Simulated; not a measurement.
# Tl3Se3As, PBE: a self-consistent calculation at fixed positions

Program: an electronic-structure code (development build), plane waves with its own PAW datasets. The cell is strained, with displaced atoms. It was generated, and needn't be a real material.

## Input

Lengths are in Å, energies in eV and positions fractional. Keys for the starting density, mixing and convergence are left out.

```yaml
crystal:
  lattice:
    - [5.113156, 2.843342, 2.514333]
    - [-5.045786, 2.926947, 2.272997]
    - [0.106089, -5.73624, 2.352628]
  atoms:
    - { symbol: Tl, position: [0.213434, 0.214581, 0.593177] }
    - { symbol: Tl, position: [0.594558, 0.204923, 0.193129] }
    - { symbol: Tl, position: [0.198126, 0.596408, 0.202104] }
    - { symbol: Se, position: [0.653186, 0.661323, 0.037304] }
    - { symbol: Se, position: [0.04311, 0.649489, 0.666209] }
    - { symbol: Se, position: [0.646225, 0.040566, 0.660325] }
    - { symbol: As, position: [0.740733, 0.753705, 0.750861] }
kpoints:
  mp_grid: { grid: [3, 4, 4], shift: [0.5, 0.5, 0.0] }
magnetization:
  spin_polarized: false
scf:
  occupations: { method: fermi_dirac, width: 0.0889 }
  lower_state_search: "off"
hamiltonian:
  pseudopotentials: { kind: paw }
  xc: pbe
basis:
  ecutwfc: 420
```

## Result

- Free energy: -55596.1679 eV per cell, -7942.3097 eV per atom (its zero depends on the PAW datasets)
- Energy extrapolated to zero smearing: -55596.1314 eV per cell
- Valence electrons: 102
- k-points at the start of the run: 24
- Spin: not polarised

Electrons near each atom are the smooth valence density's integral over a sphere (radii in Å: Tl 1.40, Se 1.40, As 1.40). The spheres may overlap, only waves up to 11 Å⁻¹ are summed, and the values aren't ionic charges.

| Atom | Electrons |
|---|---|
| Tl 1 | 11.17 |
| Tl 2 | 11.16 |
| Tl 3 | 11.15 |
| Se 4 | 15.11 |
| Se 5 | 14.96 |
| Se 6 | 15.03 |
| As 7 | 14.42 |

Long-wave Fourier components of the smooth valence density, as the integral over the cell of the density times exp(-iG·r), in electrons:

| h k l | d, Å | Re | Im |
|---|---|---|---|
| 1 0 0 | 5.641 | -6.77 | 17.8 |
| 0 0 1 | 5.469 | -2.81 | 19.8 |
| 0 1 0 | 5.448 | -5.20 | 18.5 |
| 1 -1 0 | 5.074 | -1.08 | 1.32 |
| 0 1 -1 | 5.037 | 1.35 | 1.48 |
| 1 0 -1 | 4.965 | 0.75 | 2.84 |
| 1 -1 1 | 3.812 | 9.85 | 9.10 |
| 1 1 -1 | 3.706 | 12.2 | 12.0 |
| 1 -1 -1 | 3.634 | 11.5 | -8.74 |
| 1 0 1 | 3.349 | -23.6 | 20.7 |
| 1 1 0 | 3.308 | -26.0 | 21.6 |
| 0 1 1 | 3.247 | -23.2 | 21.1 |
| 2 -1 0 | 3.060 | -7.70 | 3.91 |
| 2 0 -1 | 3.008 | -6.69 | 1.49 |

This state isn't known to be the ground state.
